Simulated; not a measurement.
# O4Zr2, a composed functional: a self-consistent calculation at fixed positions

Program: an electronic-structure code (development build), plane waves with its own PAW datasets. The cell is strained, with displaced atoms. It was generated, and needn't be a real material.

## Input

Lengths are in Å, energies in eV and positions fractional. Keys for the starting density, mixing and convergence are left out.

```yaml
crystal:
  lattice:
    - [3.56278411, -0.02304092, 0.05140927]
    - [-0.02304092, 3.58877894, 0.02031265]
    - [0.07417067, 0.02930606, 5.27154898]
  atoms:
    - { symbol: O, position: [0.98751376, 0.51240716, 0.04036328] }
    - { symbol: O, position: [0.00317363, 0.51268998, 0.53406523] }
    - { symbol: O, position: [0.4915435, 0.02157512, 0.45841549] }
    - { symbol: O, position: [0.49524886, 0.00965646, 0.94007983] }
    - { symbol: Zr, position: [0.00137897, 0.98047394, 0.98958584] }
    - { symbol: Zr, position: [0.48524779, 0.49229751, 0.50326448] }
kpoints:
  mp_grid: { grid: [5, 5, 4], shift: [0.0, 0.5, 0.0] }
magnetization:
  spin_polarized: false
scf:
  occupations: { method: fermi_dirac }
  lower_state_search: "off"
hamiltonian:
  pseudopotentials: { kind: paw }
  xc: { exchange: { slater: 0.21, rpbe: 0.79 }, correlation: lda }
basis:
  ecutwfc: 420
```

## Result

- Free energy: -10693.5486 eV per cell, -1782.2581 eV per atom (its zero depends on the PAW datasets)
- Energy extrapolated to zero smearing: -10693.5486 eV per cell
- Valence electrons: 48
- k-points at the start of the run: 51
- Spin: not polarised

Electrons near each atom are the smooth valence density's integral over a sphere (radii in Å: O 0.95, Zr 1.40). The spheres may overlap, only waves up to 11 Å⁻¹ are summed, and the values aren't ionic charges.

| Atom | Electrons |
|---|---|
| O 1 | 6.08 |
| O 2 | 6.11 |
| O 3 | 6.08 |
| O 4 | 6.07 |
| Zr 5 | 12.14 |
| Zr 6 | 12.25 |

Long-wave Fourier components of the smooth valence density, as its integral over the cell times exp(-iG·r), in electrons:

| h k l | d, Å | Re | Im |
|---|---|---|---|
| 0 0 1 | 5.270 | -0.30 | 1.18 |
| 0 1 0 | 3.588 | -0.07 | 0.32 |
| 1 0 0 | 3.562 | 0.02 | -0.83 |
| 1 0 1 | 2.991 | 12.1 | 0.64 |
| 0 1 1 | 2.982 | 11.6 | 2.30 |
| 0 1 -1 | 2.950 | 11.7 | 0.41 |
| 1 0 -1 | 2.912 | 11.5 | 1.42 |
| 0 0 2 | 2.635 | 24.9 | 1.67 |
| 1 -1 0 | 2.545 | -6.64 | -2.46 |
| 1 1 0 | 2.511 | -6.76 | 2.08 |
| 1 -1 1 | 2.303 | -0.01 | -0.64 |
| 1 1 1 | 2.292 | 0.07 | -0.56 |
| 1 -1 -1 | 2.280 | 0.26 | -0.79 |
| 1 1 -1 | 2.243 | 0.20 | -0.74 |

This state isn't known to be the ground state.
